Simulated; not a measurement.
# F6NaBiIn2, PBE: a self-consistent calculation at fixed positions

Program: an electronic-structure code (development build), plane waves with its own PAW datasets. The cell is a known structure type with other elements put in, then strained and with its atoms displaced. It was generated, and needn't be a real material.

## Input

Lengths are in Å, energies in eV and positions fractional. Keys for the starting density, mixing and convergence are left out.

```yaml
crystal:
  lattice:
    - [-0.029929, 4.126585, 4.201812]
    - [4.440633, -0.138461, 4.310343]
    - [4.254305, 4.048788, 0.047868]
  atoms:
    - { symbol: F, position: [0.767922, 0.243382, 0.244564] }
    - { symbol: F, position: [0.237382, 0.775625, 0.245029] }
    - { symbol: F, position: [0.232029, 0.768951, 0.726933] }
    - { symbol: F, position: [0.787974, 0.209837, 0.736909] }
    - { symbol: F, position: [0.235911, 0.260647, 0.748744] }
    - { symbol: F, position: [0.82073, 0.739887, 0.212961] }
    - { symbol: Na, position: [0.512343, 0.482462, 0.501469] }
    - { symbol: Bi, position: [0.00397, 0.991033, 0.992344] }
    - { symbol: In, position: [0.277197, 0.229825, 0.268517] }
    - { symbol: In, position: [0.724832, 0.783776, 0.711801] }
kpoints:
  mp_grid: { grid: [4, 4, 4], shift: [0.0, 0.5, 0.5] }
magnetization:
  spin_polarized: false
scf:
  occupations: { method: fermi_dirac }
  lower_state_search: "off"
hamiltonian:
  pseudopotentials: { kind: paw }
  xc: pbe
basis:
  ecutwfc: 420
```

## Result

- Free energy: -29929.4833 eV per cell, -2992.9483 eV per atom (its zero depends on the PAW datasets)
- Energy extrapolated to zero smearing: -29929.4833 eV per cell
- Valence electrons: 92
- k-points at the start of the run: 32
- Spin: not polarised

Electrons near each atom are the smooth valence density's integral over a sphere (radii in Å: F 0.96, Na 1.40, Bi 1.40, In 1.40). The spheres may overlap, only waves up to 11 Å⁻¹ are summed, and the values aren't ionic charges.

| Atom | Electrons |
|---|---|
| F 1 | 6.71 |
| F 2 | 6.77 |
| F 3 | 6.73 |
| F 4 | 6.80 |
| F 5 | 6.74 |
| F 6 | 6.84 |
| Na 7 | 8.65 |
| Bi 8 | 13.58 |
| In 9 | 11.23 |
| In 10 | 11.23 |

Long-wave Fourier components of the smooth valence density, as its integral over the cell times exp(-iG·r), in electrons:

| h k l | d, Å | Re | Im |
|---|---|---|---|
| 0 1 0 | 5.070 | 9.91 | -0.37 |
| 1 0 0 | 4.903 | 6.96 | -0.51 |
| 1 1 1 | 4.854 | 5.92 | 0.47 |
| 0 0 1 | 4.787 | 0.20 | 0.51 |
| 0 1 1 | 4.356 | 10.7 | 3.53 |
| 1 1 0 | 4.230 | 11.9 | 2.75 |
| 1 0 1 | 4.153 | 12.2 | -0.71 |
| 1 2 1 | 3.090 | 18.6 | 2.80 |
| 1 -1 0 | 3.084 | 18.4 | -2.37 |
| 0 1 -1 | 2.983 | 17.6 | -0.58 |
| 1 0 -1 | 2.982 | 19.5 | 0.42 |
| 2 1 1 | 2.944 | 18.2 | 3.69 |
| 1 1 2 | 2.933 | 17.5 | 0.41 |
| 0 2 1 | 2.677 | -0.70 | 0.14 |

This state isn't known to be the ground state.
